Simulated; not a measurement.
# In4Ca2Be4F, LDA: a self-consistent calculation at fixed positions

Program: an electronic-structure code (development build), plane waves with its own PAW datasets. The cell is a crystal's, with a point defect. It was generated, and needn't be a real material.

## Input

Lengths are in Å, energies in eV and positions fractional. Keys for the starting density, mixing and convergence are left out.

```yaml
crystal:
  lattice:
    - [4.269209, 0.004061, 0.010166]
    - [0.004061, 4.319267, -0.039005]
    - [0.025087, -0.096251, 10.733479]
  atoms:
    - { symbol: In, position: [0.246419, 0.247975, 0.366586] }
    - { symbol: In, position: [0.745838, 0.740291, 0.631843] }
    - { symbol: Ca, position: [0.254513, 0.250624, 0.747363] }
    - { symbol: Ca, position: [0.744789, 0.750094, 0.251413] }
    - { symbol: Be, position: [0.251836, 0.248746, 0.111587] }
    - { symbol: Be, position: [0.752096, 0.741716, 0.894328] }
    - { symbol: In, position: [0.756474, 0.246986, 0.00203] }
    - { symbol: In, position: [0.251538, 0.749551, 0.003326] }
    - { symbol: Be, position: [0.749883, 0.246774, 0.499169] }
    - { symbol: Be, position: [0.25195, 0.75693, 0.499245] }
    - { symbol: F, position: [0.098669, 0.401221, 0.536884] }
kpoints:
  mp_grid: { grid: [4, 4, 2], shift: [0.5, 0.5, 0.5] }
magnetization:
  spin_polarized: false
scf:
  occupations: { method: gaussian, width: 0.2971 }
  lower_state_search: "off"
hamiltonian:
  pseudopotentials: { kind: paw }
  xc: lda
total_charge: 1
basis:
  ecutwfc: 420
```

## Result

- Free energy: -26528.2980 eV per cell, -2411.6635 eV per atom (its zero depends on the PAW datasets)
- Energy extrapolated to zero smearing: -26528.2098 eV per cell
- Valence electrons: 86
- k-points at the start of the run: 16
- Spin: not polarised

Electrons near each atom are the smooth valence density's integral over a sphere (radii in Å: In 1.40, Ca 1.40, Be 1.31, F 0.96). The spheres may overlap, only waves up to 11 Å⁻¹ are summed, and the values aren't ionic charges.

| Atom | Electrons |
|---|---|
| In 1 | 11.71 |
| In 2 | 11.62 |
| Ca 3 | 8.38 |
| Ca 4 | 8.38 |
| Be 5 | 1.83 |
| Be 6 | 1.83 |
| In 7 | 11.70 |
| In 8 | 11.70 |
| Be 9 | 2.18 |
| Be 10 | 2.05 |
| F 11 | 6.82 |

Long-wave Fourier components of the smooth valence density, as its integral over the cell times exp(-iG·r), in electrons:

| h k l | d, Å | Re | Im |
|---|---|---|---|
| 0 0 1 | 10.732 | 0.41 | 1.00 |
| 0 0 2 | 5.366 | 12.3 | -3.70 |
| 0 1 0 | 4.319 | -5.19 | -3.49 |
| 1 0 0 | 4.269 | 4.66 | -3.46 |
| 0 1 -1 | 4.032 | 5.50 | 5.06 |
| 0 1 1 | 3.982 | 4.46 | 1.67 |
| 1 0 1 | 3.973 | -4.94 | 4.14 |
| 1 0 -1 | 3.960 | -3.61 | 2.52 |
| 0 0 3 | 3.577 | 25.1 | 3.02 |
| 0 1 -2 | 3.394 | -17.2 | -5.30 |
| 1 0 2 | 3.349 | 17.7 | -4.28 |
| 0 1 2 | 3.335 | 9.59 | -0.09 |
| 1 0 -2 | 3.333 | -8.48 | -1.06 |
| 1 1 0 | 3.039 | -16.4 | -1.20 |

This state isn't known to be the ground state.
